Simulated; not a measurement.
# Hf4CuSi3, PBE: a self-consistent calculation at fixed positions

Program: an electronic-structure code (development build), plane waves with its own PAW datasets. The cell is a crystal's, with a point defect. It was generated, and needn't be a real material.

## Input

Lengths are in Å, energies in eV and positions fractional. Keys for the starting density, mixing and convergence are left out.

```yaml
crystal:
  lattice:
    - [0.002344, 3.673289, -0.001233]
    - [4.745933, -1.833614, -0.009893]
    - [-1.84214, 1.83813, -7.981572]
  atoms:
    - { symbol: Hf, position: [0.11397, 0.814217, 0.622415] }
    - { symbol: Hf, position: [0.83741, 0.156116, 0.372952] }
    - { symbol: Hf, position: [0.717396, 0.35588, 0.834161] }
    - { symbol: Hf, position: [0.227505, 0.681891, 0.163233] }
    - { symbol: Cu, position: [0.980513, 0.972274, 0.985272] }
    - { symbol: Si, position: [0.386056, 0.38921, 0.617192] }
    - { symbol: Si, position: [0.490291, 0.757274, 0.838878] }
    - { symbol: Si, position: [0.510623, 0.190127, 0.140022] }
kpoints:
  mp_grid: { grid: [5, 4, 3], shift: [0.5, 0.0, 0.5] }
magnetization:
  spin_polarized: false
scf:
  occupations: { method: fermi_dirac }
  lower_state_search: "off"
hamiltonian:
  pseudopotentials: { kind: paw }
  xc: pbe
basis:
  ecutwfc: 420
```

## Result

- Free energy: -71420.3436 eV per cell, -8927.5429 eV per atom (its zero depends on the PAW datasets)
- Energy extrapolated to zero smearing: -71420.2562 eV per cell
- Valence electrons: 135
- k-points at the start of the run: 31
- Spin: not polarised

Electrons near each atom are the smooth valence density's integral over a sphere (radii in Å: Hf 1.40, Cu 1.40, Si 1.40). The spheres may overlap, only waves up to 11 Å⁻¹ are summed, and the values aren't ionic charges.

| Atom | Electrons |
|---|---|
| Hf 1 | 24.11 |
| Hf 2 | 24.03 |
| Hf 3 | 24.26 |
| Hf 4 | 24.02 |
| Cu 5 | 19.18 |
| Si 6 | 4.00 |
| Si 7 | 4.27 |
| Si 8 | 3.84 |

Long-wave Fourier components of the smooth valence density, as its integral over the cell times exp(-iG·r), in electrons:

| h k l | d, Å | Re | Im |
|---|---|---|---|
| 0 0 1 | 7.985 | 9.99 | 3.95 |
| 0 1 0 | 4.628 | 13.9 | 6.07 |
| 0 1 -1 | 4.458 | -9.05 | 10.5 |
| 0 0 2 | 3.993 | -4.51 | 0.48 |
| 0 1 1 | 3.665 | -4.38 | -2.59 |
| 0 1 -2 | 3.424 | -32.9 | -0.83 |
| 1 0 0 | 3.397 | 33.7 | 4.42 |
| 1 -1 1 | 3.395 | 47.1 | 4.99 |
| 1 0 1 | 3.286 | -14.0 | -2.13 |
| 1 -1 0 | 3.282 | -27.0 | -10.4 |
| 1 0 -1 | 2.988 | 7.92 | 1.65 |
| 1 -1 2 | 2.987 | 9.60 | 7.40 |
| 1 0 2 | 2.774 | -39.1 | -5.01 |
| 1 -1 -1 | 2.771 | -27.2 | -11.7 |

This state isn't known to be the ground state.
